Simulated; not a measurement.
# CuF3Rb, a composed functional: a self-consistent calculation at fixed positions

Program: an electronic-structure code (development build), plane waves with its own PAW datasets. The cell is a known structure type with other elements put in, at an estimated volume. It was generated, and needn't be a real material.

## Input

Lengths are in Å, energies in eV and positions fractional. Keys for the starting density, mixing and convergence are left out.

```yaml
crystal:
  lattice:
    - [4.3468754, 0.0, 0.0]
    - [0.0, 4.3468754, 0.0]
    - [0.0, 0.0, 4.3468754]
  atoms:
    - { symbol: Cu, position: [0.5, 0.5, 0.5], spin: 1.0 }
    - { symbol: F, position: [0.0, 0.5, 0.5], spin: 0.0 }
    - { symbol: F, position: [0.5, 0.0, 0.5], spin: 0.0 }
    - { symbol: F, position: [0.5, 0.5, 0.0], spin: 0.0 }
    - { symbol: Rb, position: [0.0, 0.0, 0.0], spin: 0.0 }
kpoints:
  mp_grid: { grid: [4, 4, 4], shift: [0, 0, 0] }
magnetization:
  spin_polarized: true
scf:
  occupations: { method: fermi_dirac }
hamiltonian:
  pseudopotentials: { kind: paw }
  xc:
    exchange: pbe
    correlation: pbe
    exx: { coeff: 0.336, omega: 0.114 }
basis:
  ecutwfc: 420
```

## Result

- Free energy: -12321.2986 eV per cell, -2464.2597 eV per atom (its zero depends on the PAW datasets)
- Energy extrapolated to zero smearing: -12321.2986 eV per cell
- Valence electrons: 49
- k-points at the start of the run: 10
- Spin: collinear
- Total spin moment of the cell: about 1.0 μB

Electrons near each atom are the smooth valence density's integral over a sphere (radii in Å: Cu 1.40, F 0.96, Rb 1.40). The spheres may overlap, only waves up to 11 Å⁻¹ are summed, and the values aren't ionic charges. The spin moments are the program's own, from other spheres that don't overlap.

| Atom | Electrons | Spin moment, μB |
|---|---|---|
| Cu 1 | 17.84 | 0.91 |
| F 2 | 6.75 | 0.01 |
| F 3 | 6.74 | 0.06 |
| F 4 | 6.75 | 0.01 |
| Rb 5 | 7.49 | 0.00 |

Long-wave Fourier components of the smooth valence density, as its integral over the cell times exp(-iG·r), in electrons:

| h k l | d, Å | Re | Im |
|---|---|---|---|
| 0 0 1 | 4.347 | -16.5 | 0.00 |
| 0 1 0 | 4.347 | -16.6 | 0.00 |
| 1 0 0 | 4.347 | -16.5 | 0.00 |
| 0 1 1 | 3.074 | 13.1 | 0.00 |
| 0 1 -1 | 3.074 | 13.1 | 0.00 |
| 1 0 1 | 3.074 | 13.0 | 0.00 |
| 1 0 -1 | 3.074 | 13.0 | 0.00 |
| 1 1 0 | 3.074 | 13.1 | 0.00 |
| 1 -1 0 | 3.074 | 13.1 | 0.00 |
| 1 1 1 | 2.510 | 4.86 | 0.00 |
| 1 1 -1 | 2.510 | 4.86 | 0.00 |
| 1 -1 1 | 2.510 | 4.86 | 0.00 |
| 1 -1 -1 | 2.510 | 4.86 | 0.00 |
| 0 0 2 | 2.173 | 27.5 | 0.00 |

A later search on this cell and these settings reached a state 10 meV per atom lower, so the state above isn't the ground state.
